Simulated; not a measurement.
# F18Ca2Pb2PdRb2, a composed functional: a self-consistent calculation at fixed positions

Program: an electronic-structure code (development build), plane waves with its own PAW datasets. The cell is a stack of two films. It was generated, and needn't be a real material.

## Input

Lengths are in Å, energies in eV and positions fractional. Keys for the starting density, mixing and convergence are left out.

```yaml
crystal:
  lattice:
    - [6.416175, 0.003553, 0.044853]
    - [3.205011, -5.09901, 0.146691]
    - [0.114366, -0.365864, 15.106445]
  atoms:
    - { symbol: F, position: [0.69593, 0.0734, 0.205296] }
    - { symbol: F, position: [0.007721, 0.410516, 0.510015] }
    - { symbol: F, position: [0.010683, 0.908913, 0.037579] }
    - { symbol: F, position: [0.337691, 0.214164, 0.362238] }
    - { symbol: F, position: [0.019232, 0.38471, 0.046679] }
    - { symbol: F, position: [0.347666, 0.763018, 0.346727] }
    - { symbol: F, position: [0.667235, 0.584071, 0.19895] }
    - { symbol: F, position: [0.029361, 0.890482, 0.512446] }
    - { symbol: F, position: [0.176695, 0.56636, 0.188556] }
    - { symbol: F, position: [0.507737, 0.913294, 0.514609] }
    - { symbol: F, position: [0.500698, 0.909939, 0.039548] }
    - { symbol: F, position: [0.82762, 0.235795, 0.356628] }
    - { symbol: Ca, position: [0.52267, 0.415523, 0.26682] }
    - { symbol: Ca, position: [0.842034, 0.760332, 0.596432] }
    - { symbol: Pb, position: [0.869177, 0.686783, 0.122359] }
    - { symbol: Pb, position: [0.15851, 0.116691, 0.431569] }
    - { symbol: Pd, position: [0.230625, 0.373448, 0.694687] }
    - { symbol: F, position: [0.695371, 0.854852, 0.954389] }
    - { symbol: F, position: [0.491441, 0.248045, 0.763901] }
    - { symbol: F, position: [0.089378, 0.239783, 0.758903] }
    - { symbol: F, position: [0.251274, 0.848707, 0.95239] }
    - { symbol: F, position: [0.101454, 0.632123, 0.758947] }
    - { symbol: F, position: [0.691722, 0.411869, 0.943809] }
    - { symbol: Rb, position: [0.553591, 0.674203, 0.779789] }
    - { symbol: Rb, position: [0.233498, 0.356822, 0.9363] }
kpoints:
  mp_grid: { grid: [4, 4, 2], shift: [0.0, 0.0, 0.5] }
magnetization:
  spin_polarized: false
scf:
  occupations: { method: fermi_dirac, width: 0.0606 }
  lower_state_search: "off"
hamiltonian:
  pseudopotentials: { kind: paw }
  xc:
    exchange: { pbe: { weight: 1.0, kappa: 1.115, mu: 0.2149 } }
    correlation: pbe
basis:
  ecutwfc: 420
```

## Result

- Free energy: -55513.8312 eV per cell, -2220.5532 eV per atom (its zero depends on the PAW datasets)
- Energy extrapolated to zero smearing: -55513.6818 eV per cell
- Valence electrons: 210
- k-points at the start of the run: 16
- Spin: not polarised

Electrons near each atom are the smooth valence density's integral over a sphere (radii in Å: F 0.96, Ca 1.40, Pb 1.40, Pd 1.40, Rb 1.40). The spheres may overlap, only waves up to 11 Å⁻¹ are summed, and the values aren't ionic charges.

| Atom | Electrons |
|---|---|
| F 1 | 6.69 |
| F 2 | 6.76 |
| F 3 | 6.51 |
| F 4 | 6.79 |
| F 5 | 6.76 |
| F 6 | 6.67 |
| F 7 | 6.77 |
| F 8 | 6.69 |
| F 9 | 6.75 |
| F 10 | 6.69 |
| F 11 | 6.52 |
| F 12 | 6.70 |
| Ca 13 | 8.99 |
| Ca 14 | 8.56 |
| Pb 15 | 12.16 |
| Pb 16 | 12.36 |
| Pd 17 | 19.00 |
| F 18 | 6.51 |
| F 19 | 6.82 |
| F 20 | 6.79 |
| F 21 | 6.48 |
| F 22 | 6.87 |
| F 23 | 6.51 |
| Rb 24 | 7.45 |
| Rb 25 | 7.62 |

Long-wave Fourier components of the smooth valence density, as its integral over the cell times exp(-iG·r), in electrons:

| h k l | d, Å | Re | Im |
|---|---|---|---|
| 0 0 1 | 15.092 | 6.85 | -3.58 |
| 0 0 2 | 7.546 | 1.62 | -2.44 |
| 1 0 0 | 5.434 | 12.0 | -16.8 |
| 1 1 0 | 5.425 | -33.0 | 3.20 |
| 1 1 1 | 5.169 | -9.17 | -15.3 |
| 1 0 -1 | 5.135 | -27.4 | 11.5 |
| 0 1 0 | 5.096 | -13.7 | -1.68 |
| 1 0 1 | 5.091 | 14.6 | 22.8 |
| 1 1 -1 | 5.045 | 9.10 | 27.8 |
| 0 0 3 | 5.031 | 9.94 | -19.6 |
| 0 1 1 | 4.901 | -4.79 | 8.41 |
| 0 1 -1 | 4.759 | -18.1 | 26.2 |
| 1 1 2 | 4.487 | 17.2 | 2.38 |
| 1 0 -2 | 4.438 | 6.71 | 26.4 |

This state isn't known to be the ground state.
